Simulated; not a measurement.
# N2F6H6Si2, r2SCAN: a self-consistent calculation at fixed positions

Program: an electronic-structure code (development build), plane waves with its own PAW datasets. The cell is a known structure type with other elements put in, at an estimated volume. It was generated, and needn't be a real material.

## Input

Lengths are in Å, energies in eV and positions fractional. Keys for the starting density, mixing and convergence are left out.

```yaml
crystal:
  lattice:
    - [-5.403155, 0.0, 0.0]
    - [0.0, -5.403155, 0.0]
    - [0.0, 2.701578, 4.894191]
  atoms:
    - { symbol: "N", position: [0.769, 0.34, 0.18] }
    - { symbol: "N", position: [0.231, 0.84, 0.18] }
    - { symbol: F, position: [0.7237, 0.958, 0.416] }
    - { symbol: F, position: [0.2763, 0.458, 0.416] }
    - { symbol: F, position: [0.5, 0.4076, 0.8152] }
    - { symbol: F, position: [0.5, 0.9076, 0.8152] }
    - { symbol: H, position: [0.717293, 0.545503, 0.270156] }
    - { symbol: H, position: [0.282707, 0.724653, 0.270156] }
    - { symbol: H, position: [0.282707, 0.045503, 0.270156] }
    - { symbol: H, position: [0.717293, 0.224653, 0.270156] }
    - { symbol: Si, position: [0.7495, 0.1532, 0.8064] }
    - { symbol: Si, position: [0.2505, 0.6532, 0.8064] }
    - { symbol: H, position: [0.935, 0.367, 0.234] }
    - { symbol: H, position: [0.065, 0.867, 0.234] }
    - { symbol: F, position: [0.0, 0.3878, 0.7756] }
    - { symbol: F, position: [0.0, 0.8878, 0.7756] }
kpoints:
  mp_grid: { grid: [4, 4, 4], shift: [0.0, 0.0, 0.0] }
magnetization:
  spin_polarized: false
scf:
  occupations: { method: tetrahedron }
  lower_state_search: "off"
hamiltonian:
  pseudopotentials: { kind: paw }
  xc: r2scan
basis:
  ecutwfc: 500
```

## Result

- Free energy: -7005.9726 eV per cell, -437.8733 eV per atom (its zero depends on the PAW datasets)
- Valence electrons: 66
- k-points at the start of the run: 21
- Spin: not polarised

Electrons near each atom are the smooth valence density's integral over a sphere (radii in Å: N 1.02, F 0.96, H 0.66, Si 1.40). The spheres may overlap, only waves up to 11 Å⁻¹ are summed, and the values aren't ionic charges.

| Atom | Electrons |
|---|---|
| N 1 | 5.74 |
| N 2 | 5.74 |
| F 3 | 6.74 |
| F 4 | 6.74 |
| F 5 | 6.79 |
| F 6 | 6.79 |
| H 7 | 0.95 |
| H 8 | 0.95 |
| H 9 | 0.95 |
| H 10 | 0.95 |
| Si 11 | 4.50 |
| Si 12 | 4.50 |
| H 13 | 1.13 |
| H 14 | 1.13 |
| F 15 | 6.78 |
| F 16 | 6.78 |

Long-wave Fourier components of the smooth valence density, as its integral over the cell times exp(-iG·r), in electrons:

| h k l | d, Å | Re | Im |
|---|---|---|---|
| 1 0 0 | 5.403 | -0.31 | 0.00 |
| 0 0 1 | 4.894 | 0.96 | 9.77 |
| 1 0 1 | 3.627 | -0.54 | 0.37 |
| 1 0 -1 | 3.627 | -0.54 | -0.37 |
| 1 1 0 | 3.559 | 6.92 | 7.42 |
| 1 1 -1 | 3.559 | 6.92 | -7.42 |
| 1 -1 0 | 3.559 | -6.92 | 7.42 |
| 1 -1 1 | 3.559 | -6.92 | -7.42 |
| 2 0 0 | 2.702 | 2.08 | 0.00 |
| 0 2 -1 | 2.702 | 2.12 | 0.00 |
| 1 1 1 | 2.481 | 4.93 | -12.6 |
| 1 1 -2 | 2.481 | 4.93 | 12.6 |
| 1 -1 2 | 2.481 | -4.93 | 12.6 |
| 1 -1 -1 | 2.481 | -4.93 | -12.6 |

This state isn't known to be the ground state.
